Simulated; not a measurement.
# Fe2O6Ba2, PBE: a self-consistent calculation at fixed positions

Program: an electronic-structure code (development build), plane waves with its own PAW datasets. The cell is a known structure type with other elements put in, at an estimated volume. It was generated, and needn't be a real material.

## Input

Lengths are in Å, energies in eV and positions fractional. Keys for the starting density, mixing and convergence are left out.

```yaml
crystal:
  lattice:
    - [0.0, 3.88573097, 3.88573097]
    - [3.88573097, 0.0, 3.88573097]
    - [3.88573097, 3.88573097, 0.0]
  symmetry: { detect: false, time_reversal: true }
  atoms:
    - { symbol: Fe, position: [0.0, 0.0, 0.0], spin: 4.0 }
    - { symbol: Fe, position: [0.5, 0.5, 0.5], spin: -4.0 }
    - { symbol: O, position: [0.75, 0.25, 0.25] }
    - { symbol: O, position: [0.25, 0.75, 0.75] }
    - { symbol: O, position: [0.25, 0.75, 0.25] }
    - { symbol: O, position: [0.75, 0.25, 0.75] }
    - { symbol: O, position: [0.25, 0.25, 0.75] }
    - { symbol: O, position: [0.75, 0.75, 0.25] }
    - { symbol: Ba, position: [0.25, 0.25, 0.25] }
    - { symbol: Ba, position: [0.75, 0.75, 0.75] }
kpoints:
  mp_grid: { grid: [4, 4, 4], shift: [0.0, 0.0, 0.0] }
magnetization:
  spin_polarized: true
scf:
  occupations: { method: fermi_dirac }
hamiltonian:
  pseudopotentials: { kind: paw }
  xc: pbe
basis:
  ecutwfc: 420
```

## Result

- Free energy: -24268.8712 eV per cell, -2426.8871 eV per atom (its zero depends on the PAW datasets)
- Energy extrapolated to zero smearing: -24268.8386 eV per cell
- Valence electrons: 88
- k-points at the start of the run: 36
- Spin: collinear
- Total spin moment of the cell: about -7.3 μB

Electrons near each atom are the smooth valence density's integral over a sphere (radii in Å: Fe 1.40, O 0.95, Ba 1.40). The spheres may overlap, only waves up to 11 Å⁻¹ are summed, and the values aren't ionic charges. The spin moments are the program's own, from other spheres that don't overlap.

| Atom | Electrons | Spin moment, μB |
|---|---|---|
| Fe 1 | 16.49 | -2.77 |
| Fe 2 | 16.50 | -2.77 |
| O 3 | 5.67 | -0.18 |
| O 4 | 5.67 | -0.18 |
| O 5 | 5.67 | -0.18 |
| O 6 | 5.67 | -0.18 |
| O 7 | 5.67 | -0.18 |
| O 8 | 5.67 | -0.18 |
| Ba 9 | 7.50 | -0.02 |
| Ba 10 | 7.50 | -0.02 |

Long-wave Fourier components of the smooth valence density, as its integral over the cell times exp(-iG·r), in electrons:

| h k l | d, Å | Re | Im |
|---|---|---|---|
| 0 1 1 | 3.886 | 25.1 | 0.00 |
| 1 0 1 | 3.886 | 25.1 | 0.00 |
| 1 1 0 | 3.886 | 25.1 | 0.00 |
| 0 1 -1 | 2.748 | 18.6 | 0.00 |
| 1 0 -1 | 2.748 | 18.6 | 0.00 |
| 1 -1 0 | 2.748 | 18.6 | 0.00 |
| 1 2 1 | 2.748 | 18.6 | 0.00 |
| 2 1 1 | 2.748 | 18.6 | 0.00 |
| 1 1 2 | 2.748 | 18.6 | 0.00 |
| 0 2 0 | 2.243 | -5.71 | 0.00 |
| 2 0 0 | 2.243 | -5.71 | 0.00 |
| 0 0 2 | 2.243 | -5.71 | 0.00 |
| 2 2 2 | 2.243 | -5.71 | 0.00 |
| 0 2 2 | 1.943 | 35.1 | 0.00 |

This state isn't known to be the ground state.
